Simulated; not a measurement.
# MnFe2Si, a composed functional: a self-consistent calculation at fixed positions

Program: an electronic-structure code (development build), plane waves with its own PAW datasets. The cell is disordered. It was generated, and needn't be a real material.

## Input

Lengths are in Å, energies in eV and positions fractional. Keys for the starting density, mixing and convergence are left out.

```yaml
crystal:
  lattice:
    - [4.033234, 0.382649, 0.423717]
    - [-0.069569, 3.247756, -0.337791]
    - [-0.027879, 0.882003, 3.573875]
  atoms:
    - { symbol: Mn, position: [0.544127, 0.656762, 0.710768] }
    - { symbol: Fe, position: [0.05841, 0.263653, 0.702211] }
    - { symbol: Fe, position: [0.400392, 0.09763, 0.178582] }
    - { symbol: Si, position: [0.919818, 0.655625, 0.16854] }
kpoints:
  mp_grid: { grid: [5, 6, 5], shift: [0.0, 0.0, 0.0] }
magnetization:
  spin_polarized: false
scf:
  occupations: { method: gaussian, width: 0.0461 }
  lower_state_search: "off"
hamiltonian:
  pseudopotentials: { kind: paw }
  xc: { exchange: rpw86, correlation: lyp }
basis:
  ecutwfc: 420
```

## Result

- Free energy: -13583.1155 eV per cell, -3395.7789 eV per atom (its zero depends on the PAW datasets)
- Energy extrapolated to zero smearing: -13583.1124 eV per cell
- Valence electrons: 51
- k-points at the start of the run: 76
- Spin: not polarised

Electrons near each atom are the smooth valence density's integral over a sphere (radii in Å: Mn 1.40, Fe 1.40, Si 1.40). The spheres may overlap, only waves up to 11 Å⁻¹ are summed, and the values aren't ionic charges.

| Atom | Electrons |
|---|---|
| Mn 1 | 15.01 |
| Fe 2 | 16.27 |
| Fe 3 | 16.15 |
| Si 4 | 3.92 |

Long-wave Fourier components of the smooth valence density, as the integral over the cell of the density times exp(-iG·r), in electrons:

| h k l | d, Å | Re | Im |
|---|---|---|---|
| 1 0 0 | 4.042 | -8.26 | -8.14 |
| 0 0 1 | 3.624 | -0.24 | 10.5 |
| 0 1 0 | 3.231 | 1.92 | -8.59 |
| 1 0 1 | 2.857 | -8.57 | 5.83 |
| 0 1 1 | 2.587 | 2.52 | -14.5 |
| 1 1 0 | 2.583 | -12.8 | -18.3 |
| 1 0 -1 | 2.563 | 0.11 | -9.63 |
| 1 -1 0 | 2.469 | 6.34 | 5.51 |
| 1 1 1 | 2.302 | 12.4 | 11.9 |
| 0 1 -1 | 2.268 | 7.15 | 11.0 |
| 1 -1 -1 | 2.074 | 17.0 | -17.9 |
| 2 0 0 | 2.021 | 15.4 | -1.58 |
| 1 -1 1 | 2.008 | -22.9 | 3.15 |
| 1 1 -1 | 1.948 | -16.6 | -2.27 |

This state isn't known to be the ground state. Spin polarisation was switched off, and a magnetic state may lie much lower.
